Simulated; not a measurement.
# Ga4Ti2Er, PBE: a self-consistent calculation at fixed positions

Program: an electronic-structure code (development build), plane waves with its own PAW datasets. The cell is strained, with displaced atoms. It was generated, and needn't be a real material.

## Input

Lengths are in Å, energies in eV and positions fractional. Keys for the starting density, mixing and convergence are left out.

```yaml
crystal:
  lattice:
    - [-0.004058, 0.012176, 5.479745]
    - [3.360831, -3.380138, 2.729921]
    - [3.3581, 3.373349, -2.734896]
  atoms:
    - { symbol: Ga, position: [0.303571, 0.979471, 0.579873] }
    - { symbol: Ga, position: [0.298392, 0.385347, 0.005391] }
    - { symbol: Ga, position: [0.683582, 0.011324, 0.393499] }
    - { symbol: Ga, position: [0.684616, 0.575683, 0.999427] }
    - { symbol: Ti, position: [0.771612, 0.480206, 0.526607] }
    - { symbol: Ti, position: [0.217869, 0.504226, 0.48246] }
    - { symbol: Er, position: [0.008915, 0.994689, 0.001431] }
kpoints:
  mp_grid: { grid: [4, 4, 4], shift: [0.0, 0.0, 0.5] }
magnetization:
  spin_polarized: false
scf:
  occupations: { method: fermi_dirac }
  lower_state_search: "off"
hamiltonian:
  pseudopotentials: { kind: paw }
  xc: pbe
basis:
  ecutwfc: 420
```

## Result

- Free energy: -32220.7854 eV per cell, -4602.9693 eV per atom (its zero depends on the PAW datasets)
- Energy extrapolated to zero smearing: -32220.4306 eV per cell
- Valence electrons: 98
- k-points at the start of the run: 32
- Spin: not polarised

Electrons near each atom are the smooth valence density's integral over a sphere (radii in Å: Ga 1.40, Ti 1.40, Er 1.40). The spheres may overlap, only waves up to 11 Å⁻¹ are summed, and the values aren't ionic charges.

| Atom | Electrons |
|---|---|
| Ga 1 | 12.18 |
| Ga 2 | 12.22 |
| Ga 3 | 12.21 |
| Ga 4 | 12.18 |
| Ti 5 | 10.93 |
| Ti 6 | 10.90 |
| Er 7 | 20.02 |

Long-wave Fourier components of the smooth valence density, as its integral over the cell times exp(-iG·r), in electrons:

| h k l | d, Å | Re | Im |
|---|---|---|---|
| 0 1 0 | 4.772 | 2.80 | -1.94 |
| 0 0 1 | 4.763 | 2.80 | -1.50 |
| 1 0 0 | 4.268 | 5.30 | -1.60 |
| 1 0 -1 | 4.250 | 5.46 | -1.15 |
| 1 1 -1 | 4.249 | 4.85 | -1.28 |
| 1 1 0 | 4.243 | 4.98 | -1.84 |
| 0 1 -1 | 3.383 | 0.54 | 0.53 |
| 0 1 1 | 3.360 | -1.63 | -2.97 |
| 2 1 -1 | 2.740 | 34.6 | 1.76 |
| 1 -1 0 | 2.653 | 16.1 | -2.16 |
| 1 0 1 | 2.648 | 16.9 | 0.59 |
| 1 -1 -1 | 2.643 | 26.3 | -1.65 |
| 1 2 -1 | 2.642 | 20.2 | 4.33 |
| 1 1 -2 | 2.641 | 24.1 | -1.96 |

This state isn't known to be the ground state.
